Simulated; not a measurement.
# Tb3Si6Pd6, PBE: a self-consistent calculation at fixed positions

Program: an electronic-structure code (development build), plane waves with its own PAW datasets. The cell is a slab in vacuum. It was generated, and needn't be a real material.

## Input

Lengths are in Å, energies in eV and positions fractional. Keys for the starting density, mixing and convergence are left out.

```yaml
crystal:
  lattice:
    - [4.205793, 0.0, 0.0]
    - [-0.001463, -4.214429, 0.0]
    - [0.0, 0.0, 23.967696]
  atoms:
    - { symbol: Tb, position: [0.077602, 0.052749, 0.023324] }
    - { symbol: Tb, position: [0.548501, 0.553898, 0.227396] }
    - { symbol: Tb, position: [0.085692, 0.996697, 0.437629] }
    - { symbol: Si, position: [0.563113, 0.557716, 0.071986] }
    - { symbol: Si, position: [0.089177, 0.053707, 0.279585] }
    - { symbol: Si, position: [0.590645, 0.505225, 0.495609] }
    - { symbol: Si, position: [0.07513, 0.052235, 0.174864] }
    - { symbol: Si, position: [0.610409, 0.545973, 0.392125] }
    - { symbol: Si, position: [0.072338, 0.024823, 0.601035] }
    - { symbol: Pd, position: [0.572096, 0.052262, 0.131683] }
    - { symbol: Pd, position: [0.086675, 0.5572, 0.336652] }
    - { symbol: Pd, position: [0.613027, 0.034968, 0.538793] }
    - { symbol: Pd, position: [0.048531, 0.556403, 0.12941] }
    - { symbol: Pd, position: [0.549974, 0.051309, 0.338893] }
    - { symbol: Pd, position: [0.132344, 0.546241, 0.549991] }
kpoints:
  mp_grid: { grid: [4, 4, 1], shift: [0.0, 0.5, 0.0] }
magnetization:
  spin_polarized: false
scf:
  occupations: { method: fermi_dirac }
  lower_state_search: "off"
hamiltonian:
  pseudopotentials: { kind: paw }
  xc: pbe
basis:
  ecutwfc: 420
```

## Result

- Free energy: -75477.3000 eV per cell, -5031.8200 eV per atom (its zero depends on the PAW datasets)
- Energy extrapolated to zero smearing: -75475.9189 eV per cell
- Valence electrons: 189
- k-points at the start of the run: 8
- Spin: not polarised

Electrons near each atom are the smooth valence density's integral over a sphere (radii in Å: Tb 1.40, Si 1.40, Pd 1.40). The spheres may overlap, only waves up to 11 Å⁻¹ are summed, and the values aren't ionic charges.

| Atom | Electrons |
|---|---|
| Tb 1 | 16.80 |
| Tb 2 | 16.82 |
| Tb 3 | 16.83 |
| Si 4 | 3.36 |
| Si 5 | 3.47 |
| Si 6 | 3.77 |
| Si 7 | 3.86 |
| Si 8 | 3.59 |
| Si 9 | 3.18 |
| Pd 10 | 17.60 |
| Pd 11 | 17.47 |
| Pd 12 | 17.53 |
| Pd 13 | 17.59 |
| Pd 14 | 17.47 |
| Pd 15 | 17.46 |

Long-wave Fourier components of the smooth valence density, as its integral over the cell times exp(-iG·r), in electrons:

| h k l | d, Å | Re | Im |
|---|---|---|---|
| 0 0 1 | 23.968 | -30.4 | -84.6 |
| 0 0 2 | 11.984 | 26.4 | -24.0 |
| 0 0 3 | 7.989 | -14.8 | -6.98 |
| 0 0 4 | 5.992 | -10.9 | -35.9 |
| 0 0 5 | 4.793 | -6.14 | 44.1 |
| 0 1 0 | 4.214 | 14.6 | 2.04 |
| 1 0 0 | 4.206 | 9.43 | -11.6 |
| 0 1 1 | 4.151 | 1.99 | -0.39 |
| 0 1 -1 | 4.151 | -5.76 | -9.04 |
| 1 0 1 | 4.143 | 2.43 | 11.1 |
| 1 0 -1 | 4.143 | 2.15 | -3.83 |
| 0 0 6 | 3.995 | 18.8 | -15.8 |
| 0 1 2 | 3.976 | 30.4 | 1.60 |
| 0 1 -2 | 3.976 | 30.3 | -15.0 |

This state isn't known to be the ground state.
